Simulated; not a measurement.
# Ga8Se4, PBE with spin-orbit coupling: a self-consistent calculation at fixed positions

Program: an electronic-structure code (development build), plane waves with its own PAW datasets. The cell is a known structure type with other elements put in, then strained and with its atoms displaced. It was generated, and needn't be a real material.

## Input

Lengths are in Å, energies in eV and positions fractional. Keys for the starting density, mixing and convergence are left out.

```yaml
crystal:
  lattice:
    - [6.966238, 0.021884, 0.049172]
    - [0.024367, 7.631145, 0.029547]
    - [0.030201, 0.016298, 4.278036]
  atoms:
    - { symbol: Ga, position: [0.391904, 0.006531, 0.012392] }
    - { symbol: Ga, position: [0.597095, 0.984969, 0.488949] }
    - { symbol: Ga, position: [0.373938, 0.506982, 0.996764] }
    - { symbol: Ga, position: [0.606183, 0.498483, 0.469216] }
    - { symbol: Ga, position: [0.107093, 0.222644, 0.013932] }
    - { symbol: Ga, position: [0.885346, 0.762642, 0.549292] }
    - { symbol: Ga, position: [0.127047, 0.790697, 0.975366] }
    - { symbol: Ga, position: [0.881646, 0.224078, 0.477453] }
    - { symbol: Se, position: [0.29262, 0.294452, 0.520286] }
    - { symbol: Se, position: [0.70002, 0.724978, 0.01903] }
    - { symbol: Se, position: [0.274576, 0.717201, 0.48638] }
    - { symbol: Se, position: [0.716574, 0.275679, 0.989338] }
kpoints:
  mp_grid: { grid: [3, 3, 4], shift: [0.5, 0.0, 0.5] }
magnetization:
  noncollinear: true
  spin_orbit: true
scf:
  occupations: { method: methfessel_paxton, width: 0.0111 }
hamiltonian:
  pseudopotentials: { kind: paw_fr }
  xc: pbe
basis:
  ecutwfc: 420
```

## Result

- Free energy: -52138.8750 eV per cell, -4344.9062 eV per atom (its zero depends on the PAW datasets)
- Energy extrapolated to zero smearing: -52138.8749 eV per cell
- Valence electrons: 168
- k-points at the start of the run: 18
- Spin: spinor wavefunctions, with every site's spin moment under 0.01 μB

Electrons near each atom are the smooth valence density's integral over a sphere (radii in Å: Ga 1.40, Se 1.40). The spheres may overlap, only waves up to 11 Å⁻¹ are summed, and the values aren't ionic charges.

| Atom | Electrons |
|---|---|
| Ga 1 | 12.08 |
| Ga 2 | 12.00 |
| Ga 3 | 12.04 |
| Ga 4 | 12.03 |
| Ga 5 | 12.12 |
| Ga 6 | 12.13 |
| Ga 7 | 12.23 |
| Ga 8 | 12.13 |
| Se 9 | 15.10 |
| Se 10 | 15.08 |
| Se 11 | 15.13 |
| Se 12 | 15.09 |

Long-wave Fourier components of the smooth valence density, as its integral over the cell times exp(-iG·r), in electrons:

| h k l | d, Å | Re | Im |
|---|---|---|---|
| 0 1 0 | 7.631 | -3.84 | 1.24 |
| 1 0 0 | 6.966 | -15.2 | -2.14 |
| 1 1 0 | 5.161 | 8.31 | -0.30 |
| 1 -1 0 | 5.129 | 5.45 | 2.72 |
| 0 0 1 | 4.278 | 0.66 | -1.08 |
| 0 2 0 | 3.815 | -42.9 | 1.98 |
| 0 1 1 | 3.744 | 1.63 | -0.70 |
| 0 1 -1 | 3.719 | 5.75 | -1.48 |
| 1 0 1 | 3.668 | 1.93 | -0.14 |
| 1 0 -1 | 3.623 | -1.64 | -8.53 |
| 2 0 0 | 3.483 | -30.4 | -1.35 |
| 1 2 0 | 3.355 | -44.8 | -4.86 |
| 1 -2 0 | 3.337 | -47.4 | -2.16 |
| 1 1 1 | 3.319 | -5.91 | -16.0 |

This state isn't known to be the ground state.
